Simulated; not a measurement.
# HfF6Rb2, PBE with spin-orbit coupling: a self-consistent calculation at fixed positions

Program: an electronic-structure code (development build), plane waves with its own PAW datasets. The cell is a known structure type with other elements put in, at an estimated volume. It was generated, and needn't be a real material.

## Input

Lengths are in Å, energies in eV and positions fractional. Keys for the starting density, mixing and convergence are left out.

```yaml
crystal:
  lattice:
    - [3.09038, 5.352691, 0.0]
    - [-3.09038, 5.352691, 0.0]
    - [0.0, 0.0, 4.887472]
  atoms:
    - { symbol: Hf, position: [0.0, 0.0, 0.0] }
    - { symbol: F, position: [0.156, 0.688, 0.202] }
    - { symbol: F, position: [0.156, 0.156, 0.202] }
    - { symbol: F, position: [0.688, 0.156, 0.202] }
    - { symbol: F, position: [0.844, 0.312, 0.798] }
    - { symbol: F, position: [0.312, 0.844, 0.798] }
    - { symbol: F, position: [0.844, 0.844, 0.798] }
    - { symbol: Rb, position: [0.33333, 0.33334, 0.669] }
    - { symbol: Rb, position: [0.66667, 0.66666, 0.331] }
kpoints:
  mp_grid: { grid: [4, 4, 4], shift: [0.0, 0.0, 0.5] }
magnetization:
  noncollinear: true
  spin_orbit: true
scf:
  occupations: { method: fermi_dirac, width: 0.0323 }
hamiltonian:
  pseudopotentials: { kind: paw_fr }
  xc: pbe
basis:
  ecutwfc: 420
```

## Result

- Free energy: -27139.4265 eV per cell, -3015.4918 eV per atom (its zero depends on the PAW datasets)
- Energy extrapolated to zero smearing: -27139.4265 eV per cell
- Valence electrons: 86
- k-points at the start of the run: 10
- Spin: spinor wavefunctions, with every site's spin moment under 0.01 μB

Electrons near each atom are the smooth valence density's integral over a sphere (radii in Å: Hf 1.40, F 0.96, Rb 1.40). The spheres may overlap, only waves up to 11 Å⁻¹ are summed, and the values aren't ionic charges.

| Atom | Electrons |
|---|---|
| Hf 1 | 25.10 |
| F 2 | 6.77 |
| F 3 | 6.77 |
| F 4 | 6.77 |
| F 5 | 6.77 |
| F 6 | 6.77 |
| F 7 | 6.77 |
| Rb 8 | 7.44 |
| Rb 9 | 7.44 |

Long-wave Fourier components of the smooth valence density, as its integral over the cell times exp(-iG·r), in electrons:

| h k l | d, Å | Re | Im |
|---|---|---|---|
| 0 1 0 | 5.353 | 25.1 | 0.00 |
| 1 1 0 | 5.353 | 25.1 | 0.00 |
| 1 0 0 | 5.353 | 25.1 | 0.00 |
| 0 0 1 | 4.888 | 26.9 | 0.00 |
| 0 1 1 | 3.609 | 23.6 | 0.00 |
| 0 1 -1 | 3.609 | 25.0 | 0.00 |
| 1 0 1 | 3.609 | 23.6 | 0.00 |
| 1 0 -1 | 3.609 | 25.0 | 0.00 |
| 1 1 1 | 3.609 | 25.0 | 0.00 |
| 1 1 -1 | 3.609 | 23.6 | 0.00 |
| 1 2 0 | 3.090 | 15.5 | 0.00 |
| 1 -1 0 | 3.090 | 15.5 | 0.00 |
| 2 1 0 | 3.090 | 15.5 | 0.00 |
| 0 2 0 | 2.676 | -2.73 | 0.00 |

This state isn't known to be the ground state.
